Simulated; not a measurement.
# S4Zr2, HSE06: a self-consistent calculation at fixed positions

Program: an electronic-structure code (development build), plane waves with its own PAW datasets. The cell is a known structure type with other elements put in, then strained and with its atoms displaced. It was generated, and needn't be a real material.

## Input

Lengths are in Å, energies in eV and positions fractional. Keys for the starting density, mixing and convergence are left out.

```yaml
crystal:
  lattice:
    - [3.73133, 0.035969, -0.008623]
    - [0.035969, 3.728013, 0.025219]
    - [-0.017593, 0.051452, 7.646287]
  atoms:
    - { symbol: S, position: [0.011503, 0.028592, 0.981646] }
    - { symbol: S, position: [0.507024, 0.551677, 0.061019] }
    - { symbol: S, position: [0.401025, 0.002087, 0.607644] }
    - { symbol: S, position: [0.012214, 0.662834, 0.403514] }
    - { symbol: Zr, position: [0.516404, 0.005504, 0.27216] }
    - { symbol: Zr, position: [0.988382, 0.504178, 0.740354] }
kpoints:
  mp_grid: { grid: [3, 3, 2], shift: [0, 0, 0] }
magnetization:
  spin_polarized: false
scf:
  occupations: { method: gaussian, width: 0.0488 }
hamiltonian:
  pseudopotentials: { kind: paw }
  xc: hse06
basis:
  ecutwfc: 420
```

## Result

The hybrid ran on the mesh above. Its free energy and density were then corrected to a 5×5×3 mesh, by adding the change that a PBE run showed between the two meshes.

- Free energy: -11987.7733 eV per cell, -1997.9622 eV per atom (its zero depends on the PAW datasets)
- Valence electrons: 48
- k-points at the start of the run: 10
- Spin: not polarised

Electrons near each atom are the smooth valence density's integral over a sphere (radii in Å: S 1.32, Zr 1.40). The spheres may overlap, only waves up to 11 Å⁻¹ are summed, and the values aren't ionic charges.

| Atom | Electrons |
|---|---|
| S 1 | 5.45 |
| S 2 | 5.55 |
| S 3 | 5.50 |
| S 4 | 5.61 |
| Zr 5 | 10.18 |
| Zr 6 | 9.87 |

Long-wave Fourier components of the smooth valence density, as its integral over the cell times exp(-iG·r), in electrons:

| h k l | d, Å | Re | Im |
|---|---|---|---|
| 0 0 1 | 7.646 | -0.33 | -1.02 |
| 0 0 2 | 3.823 | -6.25 | -0.70 |
| 1 0 0 | 3.731 | 0.62 | -1.18 |
| 0 1 0 | 3.727 | 1.86 | 3.47 |
| 0 1 1 | 3.368 | 0.41 | -10.5 |
| 1 0 -1 | 3.359 | -1.23 | -9.86 |
| 1 0 1 | 3.347 | 1.44 | 12.6 |
| 0 1 -1 | 3.333 | -3.02 | 6.72 |
| 0 1 2 | 2.687 | -0.33 | 1.59 |
| 1 0 -2 | 2.676 | 1.89 | -4.97 |
| 1 0 2 | 2.664 | -0.31 | 2.42 |
| 1 1 0 | 2.663 | -8.83 | -0.09 |
| 0 1 -2 | 2.651 | 1.87 | -0.17 |
| 1 -1 0 | 2.612 | -8.59 | -2.16 |

This state isn't known to be the ground state.
